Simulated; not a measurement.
# B8Ir6Sc2, r2SCAN: a self-consistent calculation at fixed positions

Program: an electronic-structure code (development build), plane waves with its own PAW datasets. The cell is strained, with displaced atoms. It was generated, and needn't be a real material.

## Input

Lengths are in Å, energies in eV and positions fractional. Keys for the starting density, mixing and convergence are left out.

```yaml
crystal:
  lattice:
    - [7.485091, -0.166134, 0.110452]
    - [-3.886421, 6.730867, -0.048303]
    - [0.050182, 0.003632, 3.437887]
  atoms:
    - { symbol: B, position: [0.416821, 0.472514, 0.24506] }
    - { symbol: B, position: [0.957963, 0.409077, 0.691492] }
    - { symbol: B, position: [0.565693, 0.967758, 0.288103] }
    - { symbol: B, position: [0.581503, 0.549998, 0.747114] }
    - { symbol: B, position: [0.023364, 0.560644, 0.276343] }
    - { symbol: B, position: [0.444702, 0.039624, 0.773072] }
    - { symbol: Ir, position: [0.072995, 0.334385, 0.247966] }
    - { symbol: Ir, position: [0.737795, 0.068227, 0.749938] }
    - { symbol: Ir, position: [0.670623, 0.763938, 0.259454] }
    - { symbol: Ir, position: [0.937246, 0.695019, 0.755194] }
    - { symbol: Ir, position: [0.226813, 0.870968, 0.183877] }
    - { symbol: Ir, position: [0.353279, 0.272109, 0.717274] }
    - { symbol: Sc, position: [0.684617, 0.359898, 0.244376] }
    - { symbol: Sc, position: [0.34226, 0.672266, 0.784468] }
    - { symbol: B, position: [0.973921, 0.962403, 0.958342] }
    - { symbol: B, position: [0.010792, 0.004837, 0.4685] }
kpoints:
  mp_grid: { grid: [3, 3, 5], shift: [0.5, 0.0, 0.0] }
magnetization:
  spin_polarized: false
scf:
  occupations: { method: fermi_dirac }
  lower_state_search: "off"
hamiltonian:
  pseudopotentials: { kind: paw }
  xc: r2scan
basis:
  ecutwfc: 500
```

## Result

- Free energy: -77231.3803 eV per cell, -4826.9613 eV per atom (its zero depends on the PAW datasets)
- Energy extrapolated to zero smearing: -77231.3263 eV per cell
- Valence electrons: 148
- k-points at the start of the run: 23
- Spin: not polarised

Electrons near each atom are the smooth valence density's integral over a sphere (radii in Å: B 1.15, Ir 1.40, Sc 1.40). The spheres may overlap, only waves up to 11 Å⁻¹ are summed, and the values aren't ionic charges.

| Atom | Electrons |
|---|---|
| B 1 | 3.31 |
| B 2 | 3.38 |
| B 3 | 3.43 |
| B 4 | 3.40 |
| B 5 | 3.59 |
| B 6 | 3.19 |
| Ir 7 | 16.56 |
| Ir 8 | 16.62 |
| Ir 9 | 16.63 |
| Ir 10 | 16.62 |
| Ir 11 | 16.65 |
| Ir 12 | 16.44 |
| Sc 13 | 9.92 |
| Sc 14 | 10.03 |
| B 15 | 3.33 |
| B 16 | 3.07 |

Long-wave Fourier components of the smooth valence density, as its integral over the cell times exp(-iG·r), in electrons:

| h k l | d, Å | Re | Im |
|---|---|---|---|
| 0 1 0 | 6.643 | 0.51 | 7.39 |
| 1 -1 0 | 6.642 | 0.62 | 2.45 |
| 1 0 0 | 6.397 | 3.86 | 1.82 |
| 1 -2 0 | 3.886 | -16.3 | 4.89 |
| 1 1 0 | 3.739 | -9.03 | 7.65 |
| 2 -1 0 | 3.739 | -17.8 | -0.94 |
| 0 0 1 | 3.437 | 2.85 | 0.64 |
| 0 2 0 | 3.321 | -23.2 | 11.8 |
| 2 -2 0 | 3.321 | -18.2 | -1.00 |
| 2 0 0 | 3.199 | -13.1 | -2.51 |
| 1 -1 1 | 3.083 | 0.21 | 0.23 |
| 1 0 1 | 3.062 | 0.20 | -7.97 |
| 0 1 1 | 3.056 | 5.80 | 10.0 |
| 0 1 -1 | 3.049 | -0.62 | 2.42 |

This state isn't known to be the ground state.
